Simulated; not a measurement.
# In5IrEr, PBE: a self-consistent calculation at fixed positions

Program: an electronic-structure code (development build), plane waves with its own PAW datasets. The cell is disordered. It was generated, and needn't be a real material.

## Input

Lengths are in Å, energies in eV and positions fractional. Keys for the starting density, mixing and convergence are left out.

```yaml
crystal:
  lattice:
    - [5.820839, -0.157413, 0.034804]
    - [0.168188, 5.618026, 0.615246]
    - [-0.363723, -0.307945, 5.22289]
  atoms:
    - { symbol: In, position: [0.10869, 0.942538, 0.768107] }
    - { symbol: Ir, position: [0.487243, 0.234657, 0.998078] }
    - { symbol: In, position: [0.825837, 0.881412, 0.311472] }
    - { symbol: In, position: [0.869356, 0.380461, 0.317286] }
    - { symbol: In, position: [0.054374, 0.441097, 0.8266] }
    - { symbol: In, position: [0.629863, 0.803222, 0.794804] }
    - { symbol: Er, position: [0.325749, 0.674205, 0.287921] }
kpoints:
  mp_grid: { grid: [3, 3, 4], shift: [0.0, 0.0, 0.0] }
magnetization:
  spin_polarized: false
scf:
  occupations: { method: fermi_dirac }
  lower_state_search: "off"
hamiltonian:
  pseudopotentials: { kind: paw }
  xc: pbe
basis:
  ecutwfc: 420
```

## Result

- Free energy: -52009.4017 eV per cell, -7429.9145 eV per atom (its zero depends on the PAW datasets)
- Energy extrapolated to zero smearing: -52009.0885 eV per cell
- Valence electrons: 104
- k-points at the start of the run: 19
- Spin: not polarised

Electrons near each atom are the smooth valence density's integral over a sphere (radii in Å: In 1.40, Ir 1.40, Er 1.40). The spheres may overlap, only waves up to 11 Å⁻¹ are summed, and the values aren't ionic charges.

| Atom | Electrons |
|---|---|
| In 1 | 11.56 |
| Ir 2 | 15.68 |
| In 3 | 11.63 |
| In 4 | 11.57 |
| In 5 | 11.57 |
| In 6 | 11.52 |
| Er 7 | 20.01 |

Long-wave Fourier components of the smooth valence density, as its integral over the cell times exp(-iG·r), in electrons:

| h k l | d, Å | Re | Im |
|---|---|---|---|
| 1 0 0 | 5.812 | 0.35 | -3.11 |
| 0 1 0 | 5.647 | -3.70 | 12.5 |
| 0 0 1 | 5.229 | 10.5 | -7.46 |
| 1 1 0 | 4.064 | 3.25 | 5.10 |
| 1 -1 0 | 4.037 | -8.65 | 10.0 |
| 1 0 -1 | 4.013 | -13.1 | -10.1 |
| 0 1 1 | 3.933 | 7.11 | -3.18 |
| 1 0 1 | 3.772 | -10.2 | 2.82 |
| 0 1 -1 | 3.748 | -5.04 | -24.9 |
| 1 -1 -1 | 3.323 | -8.70 | -22.2 |
| 1 1 -1 | 3.222 | -15.0 | 28.8 |
| 1 1 1 | 3.195 | -3.86 | -9.73 |
| 1 -1 1 | 3.082 | 10.4 | 0.42 |
| 2 0 0 | 2.906 | 3.31 | 7.20 |

This state isn't known to be the ground state.
